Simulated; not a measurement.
# Fe2F6, a composed functional +U: a self-consistent calculation at fixed positions

Program: an electronic-structure code (development build), plane waves with its own PAW datasets. The cell is strained, with displaced atoms. It was generated, and needn't be a real material.

## Input

Lengths are in Å, energies in eV and positions fractional. Keys for the starting density, mixing and convergence are left out.

```yaml
crystal:
  lattice:
    - [4.712103, -0.028487, -0.017361]
    - [-2.380346, 1.38687, 4.392096]
    - [2.380722, -4.09442, -0.020438]
  atoms:
    - { symbol: Fe, position: [0.994334, 0.993602, 0.989575] }
    - { symbol: Fe, position: [0.526532, 0.494033, 0.509364] }
    - { symbol: F, position: [0.109359, 0.223429, 0.701585] }
    - { symbol: F, position: [0.697787, 0.229683, 0.431375] }
    - { symbol: F, position: [0.396252, 0.239407, 0.062593] }
    - { symbol: F, position: [0.847962, 0.717422, 0.240867] }
    - { symbol: F, position: [0.251191, 0.722648, 0.614792] }
    - { symbol: F, position: [0.630884, 0.755337, 0.873364] }
kpoints:
  mp_grid: { grid: [5, 4, 5], shift: [0.0, 0.5, 0.0] }
magnetization:
  spin_polarized: false
scf:
  occupations: { method: fermi_dirac }
  lower_state_search: "off"
hamiltonian:
  pseudopotentials: { kind: paw }
  xc: { exchange: r2scan, correlation: pbe }
  hubbard:
    projectors: all-electron-ortho-atomic
    sites: [{ species: Fe, l: d, u_eff: 5.12 }]
basis:
  ecutwfc: 500
```

## Result

- Free energy: -13821.5315 eV per cell, -1727.6914 eV per atom (its zero depends on the PAW datasets)
- Energy extrapolated to zero smearing: -13821.4438 eV per cell
- Valence electrons: 74
- k-points at the start of the run: 50
- Spin: not polarised

Electrons near each atom are the smooth valence density's integral over a sphere (radii in Å: Fe 1.40, F 0.96). The spheres may overlap, only waves up to 11 Å⁻¹ are summed, and the values aren't ionic charges.

| Atom | Electrons |
|---|---|
| Fe 1 | 16.64 |
| Fe 2 | 17.51 |
| F 3 | 6.78 |
| F 4 | 6.82 |
| F 5 | 6.76 |
| F 6 | 6.80 |
| F 7 | 6.79 |
| F 8 | 6.87 |

Eigenvalues of the Hubbard occupation matrices (for one spin):

- Fe 1 3d: 0.12 0.17 0.79 0.98 0.99
- Fe 2 3d: 0.20 0.26 0.52 0.99 1.00

Long-wave Fourier components of the smooth valence density, as its integral over the cell times exp(-iG·r), in electrons:

| h k l | d, Å | Re | Im |
|---|---|---|---|
| 0 1 0 | 4.379 | 0.20 | -0.07 |
| 1 -1 1 | 3.926 | 0.92 | 1.68 |
| 0 0 1 | 3.890 | -1.61 | 4.84 |
| 1 0 0 | 3.874 | -2.53 | 3.98 |
| 0 1 -1 | 3.475 | 25.5 | 1.36 |
| 1 0 1 | 3.465 | 27.0 | -0.31 |
| 1 -1 0 | 3.458 | 27.9 | -3.77 |
| 1 -2 1 | 2.575 | 17.0 | 0.35 |
| 0 1 1 | 2.551 | 19.1 | 3.23 |
| 1 1 0 | 2.549 | 15.5 | 0.54 |
| 1 -1 2 | 2.368 | 7.72 | -4.11 |
| 2 -1 1 | 2.356 | 3.28 | -3.58 |
| 1 0 -1 | 2.343 | 5.97 | -1.48 |
| 0 2 -1 | 2.215 | 1.37 | 3.43 |

This state isn't known to be the ground state.
